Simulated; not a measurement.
# O6Rb2C4B2, r2SCAN: a self-consistent calculation at fixed positions

Program: an electronic-structure code (development build), plane waves with its own PAW datasets. The cell is a known structure type with other elements put in, at an estimated volume, with no exact symmetry. It was generated, and needn't be a real material.

## Input

Lengths are in Å, energies in eV and positions fractional. Keys for the starting density, mixing and convergence are left out.

```yaml
crystal:
  lattice:
    - [5.52287167, -0.16925301, -0.02238534]
    - [-0.15675099, 5.08838874, 0.00642846]
    - [-0.02025398, 0.00627983, 4.86762618]
  atoms:
    - { symbol: O, position: [0.256584, 0.963941, 0.64858] }
    - { symbol: O, position: [0.257908, 0.525044, 0.657476] }
    - { symbol: O, position: [0.742266, 0.044226, 0.351192] }
    - { symbol: O, position: [0.746154, 0.448877, 0.338097] }
    - { symbol: Rb, position: [0.742963, 0.755809, 0.888624] }
    - { symbol: Rb, position: [0.247946, 0.249696, 0.107257] }
    - { symbol: O, position: [0.250993, 0.747089, 0.034437] }
    - { symbol: O, position: [0.753045, 0.24872, 0.960766] }
    - { symbol: C, position: [0.48032, 0.751772, 0.359376] }
    - { symbol: C, position: [0.028899, 0.754343, 0.363866] }
    - { symbol: C, position: [0.978461, 0.256538, 0.641539] }
    - { symbol: C, position: [0.524497, 0.256591, 0.633314] }
    - { symbol: B, position: [0.260736, 0.751073, 0.78996] }
    - { symbol: B, position: [0.742363, 0.245202, 0.215573] }
kpoints:
  mp_grid: { grid: [3, 4, 4], shift: [0.5, 0.5, 0.5] }
magnetization:
  spin_polarized: false
scf:
  occupations: { method: fermi_dirac, width: 0.0169 }
  lower_state_search: "off"
hamiltonian:
  pseudopotentials: { kind: paw }
  xc: r2scan
basis:
  ecutwfc: 500
```

## Result

- Free energy: -11254.8682 eV per cell, -803.9192 eV per atom (its zero depends on the PAW datasets)
- Energy extrapolated to zero smearing: -11254.8649 eV per cell
- Valence electrons: 76
- k-points at the start of the run: 24
- Spin: not polarised

Electrons near each atom are the smooth valence density's integral over a sphere (radii in Å: O 0.95, Rb 1.40, C 1.06, B 1.15). The spheres may overlap, only waves up to 11 Å⁻¹ are summed, and the values aren't ionic charges.

| Atom | Electrons |
|---|---|
| O 1 | 5.88 |
| O 2 | 5.85 |
| O 3 | 5.97 |
| O 4 | 5.99 |
| Rb 5 | 7.66 |
| Rb 6 | 7.66 |
| O 7 | 6.06 |
| O 8 | 6.00 |
| C 9 | 3.06 |
| C 10 | 3.04 |
| C 11 | 3.06 |
| C 12 | 3.06 |
| B 13 | 7.07 |
| B 14 | 7.81 |

Long-wave Fourier components of the smooth valence density, as its integral over the cell times exp(-iG·r), in electrons:

| h k l | d, Å | Re | Im |
|---|---|---|---|
| 1 0 0 | 5.515 | -1.30 | -0.01 |
| 0 1 0 | 5.081 | 0.12 | -1.13 |
| 0 0 1 | 4.867 | 1.26 | 0.12 |
| 1 -1 0 | 3.857 | -9.03 | 0.92 |
| 1 0 -1 | 3.664 | -9.01 | 0.05 |
| 1 0 1 | 3.635 | 9.77 | -0.16 |
| 1 1 0 | 3.628 | 9.03 | -0.07 |
| 0 1 1 | 3.519 | -3.73 | 0.40 |
| 0 1 -1 | 3.511 | 3.07 | 0.71 |
| 1 -1 -1 | 3.034 | 1.31 | -0.34 |
| 1 -1 1 | 3.012 | -0.34 | 1.39 |
| 1 1 -1 | 2.914 | -0.20 | 0.40 |
| 1 1 1 | 2.903 | -0.12 | -1.00 |
| 2 0 0 | 2.757 | -27.6 | -0.29 |

This state isn't known to be the ground state.
